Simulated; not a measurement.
# PrBrF, r2SCAN: a self-consistent calculation at fixed positions

Program: an electronic-structure code (development build), plane waves with its own PAW datasets. The system is an isolated atom, molecule or cluster in a periodic box.

## Input

Lengths are in Å, energies in eV and positions fractional. Keys for the starting density, mixing and convergence are left out.

```yaml
crystal:
  lattice:
    - [12.312197, 0.0, 0.0]
    - [0.0, 14.290805, 0.0]
    - [0.0, 0.0, 15.086862]
  atoms:
    - { symbol: Pr, position: [0.534929671, 0.451235773, 0.424542743], spin: 2 }
    - { symbol: Br, position: [0.465070329, 0.400679858, 0.620461991] }
    - { symbol: F, position: [0.485316535, 0.599320142, 0.379538009] }
kpoints:
  mp_grid: { grid: [1, 1, 1], shift: [0.0, 0.0, 0.0] }
magnetization:
  spin_polarized: true
scf:
  occupations: { method: fermi_dirac, width: 0.0648 }
hamiltonian:
  pseudopotentials: { kind: paw }
  xc: r2scan
total_charge: 1
basis:
  ecutwfc: 500
```

## Result

- Free energy: -10547.9205 eV per cell, -3515.9735 eV per atom (its zero depends on the PAW datasets)
- Energy extrapolated to zero smearing: -10547.9017 eV per cell
- Valence electrons: 26
- k-points at the start of the run: 1
- Spin: collinear
- Total spin moment of the cell: about 2.0 μB

Electrons near each atom are the smooth valence density's integral over a sphere (radii in Å: Pr 1.40, Br 1.40, F 0.96). The spheres may overlap, only waves up to 11 Å⁻¹ are summed, and the values aren't ionic charges. The spin moments are the program's own, from other spheres that don't overlap.

| Atom | Electrons | Spin moment, μB |
|---|---|---|
| Pr 1 | 10.24 | 2.25 |
| Br 2 | 5.88 | -0.34 |
| F 3 | 6.62 | -0.05 |

Long-wave Fourier components of the smooth valence density, as its integral over the cell times exp(-iG·r), in electrons:

| h k l | d, Å | Re | Im |
|---|---|---|---|
| 0 0 1 | 15.087 | -20.3 | -5.30 |
| 0 1 0 | 14.291 | -22.1 | -3.03 |
| 1 0 0 | 12.312 | -24.6 | 0.20 |
| 0 1 1 | 10.375 | 21.5 | 7.62 |
| 0 1 -1 | 10.375 | 13.2 | -2.32 |
| 1 0 1 | 9.539 | 20.7 | 4.75 |
| 1 0 -1 | 9.539 | 17.7 | -5.74 |
| 1 1 0 | 9.328 | 21.1 | 2.14 |
| 1 -1 0 | 9.328 | 20.6 | -3.10 |
| 1 1 1 | 7.934 | -22.0 | -7.63 |
| 1 1 -1 | 7.934 | -11.4 | 4.32 |
| 1 -1 1 | 7.934 | -13.5 | -0.80 |
| 1 -1 -1 | 7.934 | -18.7 | 6.78 |
| 0 0 2 | 7.543 | 6.91 | 9.01 |

This state isn't known to be the ground state.
